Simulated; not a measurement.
# ZnEr, a composed functional +U: a self-consistent calculation at fixed positions

Program: an electronic-structure code (development build), plane waves with its own PAW datasets. The cell is a known structure type with other elements put in, then strained and with its atoms displaced. It was generated, and needn't be a real material.

## Input

Lengths are in Å, energies in eV and positions fractional. Keys for the starting density, mixing and convergence are left out.

```yaml
crystal:
  lattice:
    - [-0.008825, 2.789668, 2.789081]
    - [2.74141, -0.008306, 2.788562]
    - [2.728016, 2.775754, 0.005088]
  atoms:
    - { symbol: Zn, position: [0.99517, 0.994306, 0.021407] }
    - { symbol: Er, position: [0.499058, 0.520757, 0.510971] }
kpoints:
  mp_grid: { grid: [6, 6, 6], shift: [0.0, 0.0, 0.0] }
magnetization:
  spin_polarized: false
scf:
  occupations: { method: fermi_dirac }
hamiltonian:
  pseudopotentials: { kind: paw }
  xc: { exchange: r2scan, correlation: pbesol }
  hubbard:
    projectors: all-electron-ortho-atomic
    sites: [{ species: Zn, l: d, u_eff: 4.76 }]
basis:
  ecutwfc: 500
```

## Result

- Free energy: -15437.9379 eV per cell, -7718.9690 eV per atom (its zero depends on the PAW datasets)
- Energy extrapolated to zero smearing: -15437.7433 eV per cell
- Valence electrons: 34
- k-points at the start of the run: 112
- Spin: not polarised

Electrons near each atom are the smooth valence density's integral over a sphere (radii in Å: Zn 1.40, Er 1.40). The spheres may overlap, only waves up to 11 Å⁻¹ are summed, and the values aren't ionic charges.

| Atom | Electrons |
|---|---|
| Zn 1 | 11.47 |
| Er 2 | 20.04 |

Eigenvalues of the Hubbard occupation matrices (for one spin):

- Zn 1 3d: 0.99 0.99 0.99 0.99 0.99

Long-wave Fourier components of the smooth valence density, as its integral over the cell times exp(-iG·r), in electrons:

| h k l | d, Å | Re | Im |
|---|---|---|---|
| 1 0 0 | 3.208 | -6.35 | 0.18 |
| 0 1 0 | 3.207 | -6.22 | 2.29 |
| 1 1 1 | 3.194 | -6.07 | 2.31 |
| 0 0 1 | 3.187 | -6.36 | -0.14 |
| 1 0 1 | 2.787 | 21.8 | -1.71 |
| 1 1 0 | 2.786 | 21.7 | -1.16 |
| 0 1 1 | 2.739 | 21.3 | -3.47 |
| 2 1 1 | 1.972 | 16.3 | -2.14 |
| 0 1 -1 | 1.968 | 16.3 | 0.44 |
| 1 -1 0 | 1.961 | 16.3 | 1.34 |
| 1 2 1 | 1.955 | 15.8 | -3.41 |
| 1 0 -1 | 1.952 | 16.2 | 1.77 |
| 1 1 2 | 1.946 | 15.7 | -3.84 |
| 2 0 1 | 1.682 | -2.73 | 0.07 |

This state isn't known to be the ground state.
